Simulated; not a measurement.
# Sb2PrNi2, a composed functional: a self-consistent calculation at fixed positions

Program: an electronic-structure code (development build), plane waves with its own PAW datasets. The cell matches entry 1538982 of the Crystallography Open Database, at 1.016 times its volume per atom.

## Input

Lengths are in Å, energies in eV and positions fractional. Keys for the starting density, mixing and convergence are left out.

```yaml
crystal:
  lattice:
    - [0.0, 4.389841, 0.0]
    - [4.389841, 0.0, 0.0]
    - [2.194921, 2.194921, -4.977901]
  atoms:
    - { symbol: Sb, position: [0.375, 0.375, 0.25] }
    - { symbol: Sb, position: [0.625, 0.625, 0.75] }
    - { symbol: Pr, position: [0.0, 0.0, 0.0] }
    - { symbol: Ni, position: [0.75, 0.25, 0.5] }
    - { symbol: Ni, position: [0.25, 0.75, 0.5] }
kpoints:
  mp_grid: { grid: [5, 5, 4], shift: [0.0, 0.0, 0.5] }
magnetization:
  spin_polarized: false
scf:
  occupations: { method: gaussian, width: 0.0238 }
  lower_state_search: "off"
hamiltonian:
  pseudopotentials: { kind: paw }
  xc: { exchange: { slater: 0.31, rpbe: 0.69 }, correlation: lyp }
basis:
  ecutwfc: 420
```

## Result

- Free energy: -31330.6879 eV per cell, -6266.1376 eV per atom (its zero depends on the PAW datasets)
- Energy extrapolated to zero smearing: -31330.6845 eV per cell
- Valence electrons: 79
- k-points at the start of the run: 30
- Spin: not polarised

Electrons near each atom are the smooth valence density's integral over a sphere (radii in Å: Sb 1.40, Pr 1.40, Ni 1.38). The spheres may overlap, only waves up to 11 Å⁻¹ are summed, and the values aren't ionic charges.

| Atom | Electrons |
|---|---|
| Sb 1 | 13.55 |
| Sb 2 | 13.55 |
| Pr 3 | 10.47 |
| Ni 4 | 17.84 |
| Ni 5 | 17.84 |

Long-wave Fourier components of the smooth valence density, as the integral over the cell of the density times exp(-iG·r), in electrons:

| h k l | d, Å | Re | Im |
|---|---|---|---|
| 0 0 1 | 4.978 | -23.1 | 0.00 |
| 0 1 0 | 4.017 | -7.56 | 0.00 |
| 0 1 1 | 4.017 | -7.56 | 0.00 |
| 1 0 0 | 4.017 | -7.56 | 0.00 |
| 1 0 1 | 4.017 | -7.56 | 0.00 |
| 1 -1 0 | 3.104 | -3.72 | 0.00 |
| 1 1 1 | 3.104 | -3.73 | 0.00 |
| 0 1 2 | 2.647 | 15.8 | 0.00 |
| 1 0 2 | 2.647 | 15.8 | 0.00 |
| 0 1 -1 | 2.647 | 15.8 | 0.00 |
| 1 0 -1 | 2.647 | 15.8 | 0.00 |
| 1 1 2 | 2.634 | 30.0 | 0.00 |
| 1 -1 1 | 2.634 | 30.0 | 0.00 |
| 1 -1 -1 | 2.634 | 30.0 | 0.00 |

This state isn't known to be the ground state. Spin polarisation was switched off, and a magnetic state may lie much lower.
